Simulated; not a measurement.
# Ti2Zn2Tb2, r2SCAN: a self-consistent calculation at fixed positions

Program: an electronic-structure code (development build), plane waves with its own PAW datasets. The cell is a known structure type with other elements put in, at an estimated volume. It was generated, and needn't be a real material.

## Input

Lengths are in Å, energies in eV and positions fractional. Keys for the starting density, mixing and convergence are left out.

```yaml
crystal:
  lattice:
    - [4.027093, 0.0, 0.0]
    - [0.0, 4.027093, 0.0]
    - [0.0, 0.0, 7.612492]
  atoms:
    - { symbol: Ti, position: [0.75, 0.25, 0.0] }
    - { symbol: Ti, position: [0.25, 0.75, 0.0] }
    - { symbol: Zn, position: [0.25, 0.25, 0.247] }
    - { symbol: Zn, position: [0.75, 0.75, 0.753] }
    - { symbol: Tb, position: [0.25, 0.25, 0.656] }
    - { symbol: Tb, position: [0.75, 0.75, 0.344] }
kpoints:
  mp_grid: { grid: [5, 5, 3], shift: [0.5, 0.5, 0.0] }
magnetization:
  spin_polarized: false
scf:
  occupations: { method: fermi_dirac }
  lower_state_search: standard
hamiltonian:
  pseudopotentials: { kind: paw }
  xc: r2scan
basis:
  ecutwfc: 500
```

## Result

- Free energy: -31562.8668 eV per cell, -5260.4778 eV per atom (its zero depends on the PAW datasets)
- Energy extrapolated to zero smearing: -31562.6340 eV per cell
- Valence electrons: 86
- k-points at the start of the run: 38 (the crystal's symmetry wasn't imposed)
- Spin: not polarised

Electrons near each atom are the smooth valence density's integral over a sphere (radii in Å: Ti 1.40, Zn 1.40, Tb 1.40). The spheres may overlap, only waves up to 11 Å⁻¹ are summed, and the values aren't ionic charges.

| Atom | Electrons |
|---|---|
| Ti 1 | 10.85 |
| Ti 2 | 10.85 |
| Zn 3 | 11.53 |
| Zn 4 | 11.53 |
| Tb 5 | 16.82 |
| Tb 6 | 16.82 |

Long-wave Fourier components of the smooth valence density, as its integral over the cell times exp(-iG·r), in electrons:

| h k l | d, Å | Re | Im |
|---|---|---|---|
| 0 0 1 | 7.612 | 3.18 | 0.00 |
| 0 0 2 | 3.806 | -12.4 | 0.00 |
| 0 1 1 | 3.560 | 3.14 | 0.00 |
| 0 1 -1 | 3.560 | -3.16 | 0.00 |
| 1 0 1 | 3.560 | 3.14 | 0.00 |
| 1 0 -1 | 3.560 | -3.16 | 0.00 |
| 1 1 0 | 2.848 | -24.8 | 0.00 |
| 1 -1 0 | 2.848 | 24.8 | 0.00 |
| 0 1 2 | 2.766 | -20.6 | 0.00 |
| 0 1 -2 | 2.766 | 20.6 | 0.00 |
| 1 0 2 | 2.766 | -20.6 | 0.00 |
| 1 0 -2 | 2.766 | 20.6 | 0.00 |
| 1 1 1 | 2.667 | 24.5 | 0.00 |
| 1 1 -1 | 2.667 | 24.5 | 0.00 |

This state isn't known to be the ground state.
